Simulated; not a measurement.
# Si4Nd2, r2SCAN +U: a self-consistent calculation at fixed positions

Program: an electronic-structure code (development build), plane waves with its own PAW datasets. The cell is strained, with displaced atoms. It was generated, and needn't be a real material.

## Input

Lengths are in Å, energies in eV and positions fractional. Keys for the starting density, mixing and convergence are left out.

```yaml
crystal:
  lattice:
    - [0.029906, 4.048991, 0.041313]
    - [3.976609, 0.029906, 0.061419]
    - [1.901964, 1.971313, -6.53956]
  atoms:
    - { symbol: Si, position: [0.419402, 0.426643, 0.193771] }
    - { symbol: Si, position: [0.166378, 0.661079, 0.646231] }
    - { symbol: Si, position: [0.386058, 0.903312, 0.303573] }
    - { symbol: Si, position: [0.574715, 0.581337, 0.829867] }
    - { symbol: Nd, position: [0.953782, 0.987892, 0.027584], spin: 3.0 }
    - { symbol: Nd, position: [0.745711, 0.298892, 0.497203], spin: -3.0 }
kpoints:
  mp_grid: { grid: [5, 5, 3], shift: [0.5, 0.0, 0.0] }
magnetization:
  spin_polarized: true
scf:
  occupations: { method: fermi_dirac }
hamiltonian:
  pseudopotentials: { kind: paw }
  xc: r2scan
  hubbard:
    projectors: all-electron-ortho-atomic
    sites: [{ species: Nd, l: f, u_eff: 2.6 }]
basis:
  ecutwfc: 500
```

## Result

- Free energy: -17247.7206 eV per cell, -2874.6201 eV per atom (its zero depends on the PAW datasets)
- Energy extrapolated to zero smearing: -17247.6746 eV per cell
- Valence electrons: 44
- k-points at the start of the run: 38
- Spin: collinear
- Total spin moment of the cell: about 0.1 μB

Electrons near each atom are the smooth valence density's integral over a sphere (radii in Å: Si 1.40, Nd 1.40). The spheres may overlap, only waves up to 11 Å⁻¹ are summed, and the values aren't ionic charges. The spin moments are the program's own, from other spheres that don't overlap.

| Atom | Electrons | Spin moment, μB |
|---|---|---|
| Si 1 | 4.17 | 0.00 |
| Si 2 | 3.74 | 0.01 |
| Si 3 | 4.29 | 0.01 |
| Si 4 | 3.68 | 0.01 |
| Nd 5 | 11.75 | 2.98 |
| Nd 6 | 11.76 | -3.00 |

Long-wave Fourier components of the smooth valence density, as its integral over the cell times exp(-iG·r), in electrons:

| h k l | d, Å | Re | Im |
|---|---|---|---|
| 0 0 1 | 6.588 | -0.53 | -2.92 |
| 1 0 0 | 3.892 | 4.08 | 8.14 |
| 1 0 1 | 3.848 | 5.89 | -3.81 |
| 0 1 0 | 3.838 | 3.19 | -4.80 |
| 0 1 1 | 3.774 | 7.79 | 4.08 |
| 0 0 2 | 3.294 | 10.8 | -2.47 |
| 1 0 -1 | 3.007 | 5.88 | -4.03 |
| 0 1 -1 | 2.993 | 8.76 | 8.37 |
| 1 0 2 | 2.947 | 6.53 | 5.69 |
| 0 1 2 | 2.903 | 4.71 | -7.31 |
| 1 1 1 | 2.857 | 0.24 | 3.04 |
| 1 -1 0 | 2.816 | 0.18 | -0.70 |
| 1 1 0 | 2.656 | 11.3 | 0.40 |
| 1 -1 1 | 2.596 | 11.2 | 2.08 |

This state isn't known to be the ground state. An open f shell has many self-consistent states, and a run often ends in a higher one.
